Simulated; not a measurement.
# Cu4Se8Sm4, r2SCAN: a self-consistent calculation at fixed positions

Program: an electronic-structure code (development build), plane waves with its own PAW datasets. The cell is a known structure type with other elements put in, at an estimated volume. It was generated, and needn't be a real material.

## Input

Lengths are in Å, energies in eV and positions fractional. Keys for the starting density, mixing and convergence are left out.

```yaml
crystal:
  lattice:
    - [6.762659, 0.0, 0.0]
    - [0.0, 7.427285, 0.0]
    - [-1.035369, 0.0, 7.008929]
  atoms:
    - { symbol: Cu, position: [0.41213, 0.15632, 0.43792] }
    - { symbol: Cu, position: [0.58787, 0.65632, 0.06208] }
    - { symbol: Cu, position: [0.58787, 0.84368, 0.56208] }
    - { symbol: Cu, position: [0.41213, 0.34368, 0.93792] }
    - { symbol: Se, position: [0.41032, 0.6154, 0.7179] }
    - { symbol: Se, position: [0.58968, 0.1154, 0.7821] }
    - { symbol: Se, position: [0.58968, 0.3846, 0.2821] }
    - { symbol: Se, position: [0.41032, 0.8846, 0.2179] }
    - { symbol: Se, position: [0.078, 0.22796, 0.5] }
    - { symbol: Se, position: [0.922, 0.72796, 0.0] }
    - { symbol: Se, position: [0.922, 0.77204, 0.5] }
    - { symbol: Se, position: [0.078, 0.27204, 0.0] }
    - { symbol: Sm, position: [0.80692, 0.05128, 0.19726] }
    - { symbol: Sm, position: [0.19308, 0.55128, 0.30274] }
    - { symbol: Sm, position: [0.19308, 0.94872, 0.80274] }
    - { symbol: Sm, position: [0.80692, 0.44872, 0.69726] }
kpoints:
  mp_grid: { grid: [3, 3, 3], shift: [0.5, 0.0, 0.5] }
magnetization:
  spin_polarized: false
scf:
  occupations: { method: fermi_dirac }
hamiltonian:
  pseudopotentials: { kind: paw }
  xc: r2scan
basis:
  ecutwfc: 500
```

## Result

- Free energy: -103384.4465 eV per cell, -6461.5279 eV per atom (its zero depends on the PAW datasets)
- Energy extrapolated to zero smearing: -103384.0187 eV per cell
- Valence electrons: 268
- k-points at the start of the run: 10
- Spin: not polarised

Electrons near each atom are the smooth valence density's integral over a sphere (radii in Å: Cu 1.40, Se 1.40, Sm 1.40). The spheres may overlap, only waves up to 11 Å⁻¹ are summed, and the values aren't ionic charges.

| Atom | Electrons |
|---|---|
| Cu 1 | 18.53 |
| Cu 2 | 18.53 |
| Cu 3 | 18.53 |
| Cu 4 | 18.53 |
| Se 5 | 15.19 |
| Se 6 | 15.19 |
| Se 7 | 15.19 |
| Se 8 | 15.19 |
| Se 9 | 15.21 |
| Se 10 | 15.21 |
| Se 11 | 15.21 |
| Se 12 | 15.21 |
| Sm 13 | 13.61 |
| Sm 14 | 13.61 |
| Sm 15 | 13.61 |
| Sm 16 | 13.61 |

Long-wave Fourier components of the smooth valence density, as its integral over the cell times exp(-iG·r), in electrons:

| h k l | d, Å | Re | Im |
|---|---|---|---|
| 1 0 0 | 6.690 | -39.3 | 0.00 |
| 0 1 1 | 5.098 | -19.2 | 0.00 |
| 0 1 -1 | 5.098 | -19.2 | 0.00 |
| 1 1 0 | 4.971 | -21.5 | 0.00 |
| 1 -1 0 | 4.971 | 21.5 | 0.00 |
| 1 1 -1 | 4.280 | 10.4 | 0.00 |
| 1 -1 -1 | 4.280 | 10.4 | 0.00 |
| 1 1 1 | 3.862 | 28.9 | 0.00 |
| 1 -1 1 | 3.862 | 28.9 | 0.00 |
| 0 2 0 | 3.714 | -33.0 | 0.00 |
| 0 0 2 | 3.505 | 16.8 | 0.00 |
| 2 0 0 | 3.345 | 44.9 | 0.00 |
| 1 0 -2 | 3.309 | -4.32 | 0.00 |
| 0 2 1 | 3.281 | 2.42 | 0.00 |

This state isn't known to be the ground state.
